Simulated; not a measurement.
# Cs2CuBrF2, r2SCAN +U: a self-consistent calculation at fixed positions

Program: an electronic-structure code (development build), plane waves with its own PAW datasets. The cell is a known structure type with other elements put in, then strained and with its atoms displaced. It was generated, and needn't be a real material.

## Input

Lengths are in Å, energies in eV and positions fractional. Keys for the starting density, mixing and convergence are left out.

```yaml
crystal:
  lattice:
    - [4.541939, 0.042436, -0.023846]
    - [-2.234219, 3.899863, 0.039886]
    - [-2.313339, 1.359767, 10.428372]
  atoms:
    - { symbol: Cs, position: [0.750621, 0.272744, 0.2103] }
    - { symbol: Cs, position: [0.159652, 0.765482, 0.755235] }
    - { symbol: Cu, position: [0.442536, 0.488199, 0.529842] }
    - { symbol: Br, position: [0.038552, 0.003095, 0.003411] }
    - { symbol: F, position: [0.510484, 0.563692, 0.345761] }
    - { symbol: F, position: [0.57407, 0.394744, 0.685065] }
kpoints:
  mp_grid: { grid: [5, 5, 2], shift: [0.5, 0.0, 0.0] }
magnetization:
  spin_polarized: true
scf:
  occupations: { method: fermi_dirac }
hamiltonian:
  pseudopotentials: { kind: paw }
  xc: r2scan
  hubbard:
    projectors: all-electron-ortho-atomic
    sites: [{ species: Cu, l: d, u_eff: 4.91 }]
basis:
  ecutwfc: 500
```

## Result

- Free energy: -22419.5718 eV per cell, -3736.5953 eV per atom (its zero depends on the PAW datasets)
- Energy extrapolated to zero smearing: -22419.5718 eV per cell
- Valence electrons: 58
- k-points at the start of the run: 26
- Spin: collinear, with every site's spin moment under 0.01 μB

Electrons near each atom are the smooth valence density's integral over a sphere (radii in Å: Cs 1.40, Cu 1.40, Br 1.40, F 0.96). The spheres may overlap, only waves up to 11 Å⁻¹ are summed, and the values aren't ionic charges.

| Atom | Electrons |
|---|---|
| Cs 1 | 6.71 |
| Cs 2 | 6.75 |
| Cu 3 | 19.07 |
| Br 4 | 6.14 |
| F 5 | 6.68 |
| F 6 | 6.86 |

Eigenvalues of the Hubbard occupation matrices (spin up; spin down):

- Cu 3 3d: 0.91 1.00 1.00 1.00 1.00; 0.91 1.00 1.00 1.00 1.00

Long-wave Fourier components of the smooth valence density, as its integral over the cell times exp(-iG·r), in electrons:

| h k l | d, Å | Re | Im |
|---|---|---|---|
| 0 0 1 | 10.406 | -15.8 | 4.13 |
| 0 0 2 | 5.203 | 3.21 | -7.54 |
| 1 0 0 | 3.930 | -20.1 | -2.81 |
| 0 1 0 | 3.883 | -22.4 | -2.60 |
| 1 -1 -1 | 3.876 | -24.6 | -5.69 |
| 1 0 -1 | 3.842 | 17.5 | 4.62 |
| 0 1 1 | 3.815 | 21.7 | -1.50 |
| 1 -1 0 | 3.767 | 19.8 | -3.22 |
| 1 0 1 | 3.530 | 29.7 | 3.42 |
| 1 -1 -2 | 3.510 | 24.6 | 9.61 |
| 0 1 -1 | 3.483 | 25.9 | 2.15 |
| 0 0 3 | 3.469 | -0.92 | 3.63 |
| 1 0 -2 | 3.349 | -7.60 | -11.4 |
| 0 1 2 | 3.342 | -12.5 | 4.08 |

This state isn't known to be the ground state.
